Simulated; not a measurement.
# Au2Sr2Sb2Al2F10Mn2, PBE: a self-consistent calculation at fixed positions

Program: an electronic-structure code (development build), plane waves with its own PAW datasets. The cell is a stack of two films. It was generated, and needn't be a real material.

## Input

Lengths are in Å, energies in eV and positions fractional. Keys for the starting density, mixing and convergence are left out.

```yaml
crystal:
  lattice:
    - [4.940288, 0.033962, 0.048913]
    - [0.062483, 9.213296, -0.04632]
    - [0.078736, -0.040528, 8.058375]
  atoms:
    - { symbol: Au, position: [0.773738, 0.535521, 0.05551] }
    - { symbol: Au, position: [0.767637, 0.042534, 0.079012] }
    - { symbol: Sr, position: [0.255885, 0.796774, 0.226927] }
    - { symbol: Sr, position: [0.764807, 0.269326, 0.395674] }
    - { symbol: Sb, position: [0.238519, 0.286077, 0.23815] }
    - { symbol: Sb, position: [0.760213, 0.773826, 0.377032] }
    - { symbol: Al, position: [0.253869, 0.636876, 0.622425] }
    - { symbol: Al, position: [0.547213, 0.131566, 0.804915] }
    - { symbol: F, position: [0.518815, 0.771968, 0.562829] }
    - { symbol: F, position: [0.337475, 0.985505, 0.862234] }
    - { symbol: F, position: [0.486548, 0.481631, 0.557741] }
    - { symbol: F, position: [0.329168, 0.264251, 0.875994] }
    - { symbol: F, position: [0.337081, 0.618565, 0.82559] }
    - { symbol: F, position: [0.418345, 0.126389, 0.536449] }
    - { symbol: F, position: [0.004649, 0.754472, 0.640939] }
    - { symbol: F, position: [0.766525, 0.004782, 0.718914] }
    - { symbol: F, position: [0.992545, 0.502673, 0.672282] }
    - { symbol: F, position: [0.80253, 0.275343, 0.718133] }
    - { symbol: Mn, position: [0.009171, 0.884199, 0.919305] }
    - { symbol: Mn, position: [0.029251, 0.377606, 0.91354] }
kpoints:
  mp_grid: { grid: [4, 2, 3], shift: [0.0, 0.5, 0.0] }
magnetization:
  spin_polarized: false
scf:
  occupations: { method: fermi_dirac }
  lower_state_search: "off"
hamiltonian:
  pseudopotentials: { kind: paw }
  xc: pbe
basis:
  ecutwfc: 420
```

## Result

- Free energy: -63311.2147 eV per cell, -3165.5607 eV per atom (its zero depends on the PAW datasets)
- Energy extrapolated to zero smearing: -63310.7829 eV per cell
- Valence electrons: 194
- k-points at the start of the run: 12
- Spin: not polarised

Electrons near each atom are the smooth valence density's integral over a sphere (radii in Å: Au 1.40, Sr 1.40, Sb 1.40, Al 1.40, F 0.96, Mn 1.40). The spheres may overlap, only waves up to 11 Å⁻¹ are summed, and the values aren't ionic charges.

| Atom | Electrons |
|---|---|
| Au 1 | 17.82 |
| Au 2 | 17.92 |
| Sr 3 | 8.22 |
| Sr 4 | 8.16 |
| Sb 5 | 13.11 |
| Sb 6 | 13.39 |
| Al 7 | 4.77 |
| Al 8 | 4.15 |
| F 9 | 6.81 |
| F 10 | 6.77 |
| F 11 | 6.70 |
| F 12 | 6.84 |
| F 13 | 6.76 |
| F 14 | 6.66 |
| F 15 | 6.80 |
| F 16 | 6.76 |
| F 17 | 6.73 |
| F 18 | 6.71 |
| Mn 19 | 14.42 |
| Mn 20 | 14.69 |

Long-wave Fourier components of the smooth valence density, as its integral over the cell times exp(-iG·r), in electrons:

| h k l | d, Å | Re | Im |
|---|---|---|---|
| 0 1 0 | 9.212 | -0.15 | -1.86 |
| 0 0 1 | 8.057 | 24.1 | 13.4 |
| 0 1 -1 | 6.096 | 5.15 | -7.54 |
| 0 1 1 | 6.034 | 3.80 | -13.5 |
| 1 0 0 | 4.939 | 17.5 | 20.2 |
| 0 2 0 | 4.606 | -4.03 | 16.3 |
| 1 1 0 | 4.378 | -12.8 | 9.33 |
| 1 -1 0 | 4.328 | 1.12 | 2.95 |
| 1 0 1 | 4.248 | 36.3 | 8.67 |
| 1 0 -1 | 4.174 | 17.4 | -6.55 |
| 0 0 2 | 4.028 | 9.00 | 2.24 |
| 0 2 -1 | 4.017 | 37.7 | -10.5 |
| 0 2 1 | 3.981 | 33.8 | 25.3 |
| 1 1 1 | 3.868 | -3.00 | 5.30 |

This state isn't known to be the ground state.
